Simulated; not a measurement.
# Ga2Cd2S4F6Ti, r2SCAN: a self-consistent calculation at fixed positions

Program: an electronic-structure code (development build), plane waves with its own PAW datasets. The cell is a stack of two films. It was generated, and needn't be a real material.

## Input

Lengths are in Å, energies in eV and positions fractional. Keys for the starting density, mixing and convergence are left out.

```yaml
crystal:
  lattice:
    - [5.838593, -0.001599, -0.001339]
    - [2.410417, -4.725395, -0.0011]
    - [-0.002168, 0.001098, 9.498944]
  atoms:
    - { symbol: Ga, position: [0.315475, 0.432078, 0.107671] }
    - { symbol: Ga, position: [0.910066, 0.0953, 0.278148] }
    - { symbol: Cd, position: [0.543556, 0.755595, 0.406558] }
    - { symbol: S, position: [0.987968, 0.345696, 0.072087] }
    - { symbol: S, position: [0.646958, 0.008641, 0.163369] }
    - { symbol: S, position: [0.2053, 0.672664, 0.351975] }
    - { symbol: S, position: [0.890155, 0.352134, 0.487635] }
    - { symbol: F, position: [0.068352, 0.130998, 0.599457] }
    - { symbol: F, position: [0.872517, 0.187635, 0.869337] }
    - { symbol: F, position: [0.949919, 0.654234, 0.750232] }
    - { symbol: F, position: [0.580929, 0.106102, 0.689207] }
    - { symbol: F, position: [0.481094, 0.751069, 0.833596] }
    - { symbol: F, position: [0.433538, 0.241935, 0.935114] }
    - { symbol: Cd, position: [0.654307, 0.99662, 0.849256] }
    - { symbol: Ti, position: [0.327247, 0.633433, 0.646306] }
kpoints:
  mp_grid: { grid: [4, 4, 2], shift: [0.0, 0.0, 0.0] }
magnetization:
  spin_polarized: false
scf:
  occupations: { method: methfessel_paxton, width: 0.0225 }
  lower_state_search: "off"
hamiltonian:
  pseudopotentials: { kind: paw }
  xc: r2scan
basis:
  ecutwfc: 500
```

## Result

- Free energy: -35092.1408 eV per cell, -2339.4761 eV per atom (its zero depends on the PAW datasets)
- Energy extrapolated to zero smearing: -35092.1409 eV per cell
- Valence electrons: 144
- k-points at the start of the run: 20
- Spin: not polarised

Electrons near each atom are the smooth valence density's integral over a sphere (radii in Å: Ga 1.40, Cd 1.40, S 1.32, F 0.96, Ti 1.40). The spheres may overlap, only waves up to 11 Å⁻¹ are summed, and the values aren't ionic charges.

| Atom | Electrons |
|---|---|
| Ga 1 | 12.36 |
| Ga 2 | 12.41 |
| Cd 3 | 18.95 |
| S 4 | 5.24 |
| S 5 | 5.50 |
| S 6 | 5.52 |
| S 7 | 6.19 |
| F 8 | 6.84 |
| F 9 | 6.73 |
| F 10 | 6.69 |
| F 11 | 7.05 |
| F 12 | 6.72 |
| F 13 | 7.19 |
| Cd 14 | 21.73 |
| Ti 15 | 10.24 |

Long-wave Fourier components of the smooth valence density, as its integral over the cell times exp(-iG·r), in electrons:

| h k l | d, Å | Re | Im |
|---|---|---|---|
| 0 0 1 | 9.499 | 1.48 | 12.8 |
| 1 0 0 | 5.200 | -20.5 | 12.5 |
| 0 0 2 | 4.750 | -14.0 | 19.3 |
| 1 1 0 | 4.726 | 1.72 | 9.64 |
| 0 1 0 | 4.725 | 15.9 | 0.69 |
| 1 0 -1 | 4.562 | 3.92 | 13.1 |
| 1 0 1 | 4.561 | -11.5 | -5.90 |
| 1 1 -1 | 4.232 | -0.26 | 41.0 |
| 0 1 -1 | 4.231 | 5.65 | -33.1 |
| 1 1 1 | 4.231 | -24.4 | 20.8 |
| 0 1 1 | 4.230 | 1.91 | -13.0 |
| 1 0 -2 | 3.507 | 22.5 | 4.82 |
| 1 0 2 | 3.506 | -36.1 | -28.0 |
| 1 1 -2 | 3.351 | -19.7 | -9.54 |

This state isn't known to be the ground state.
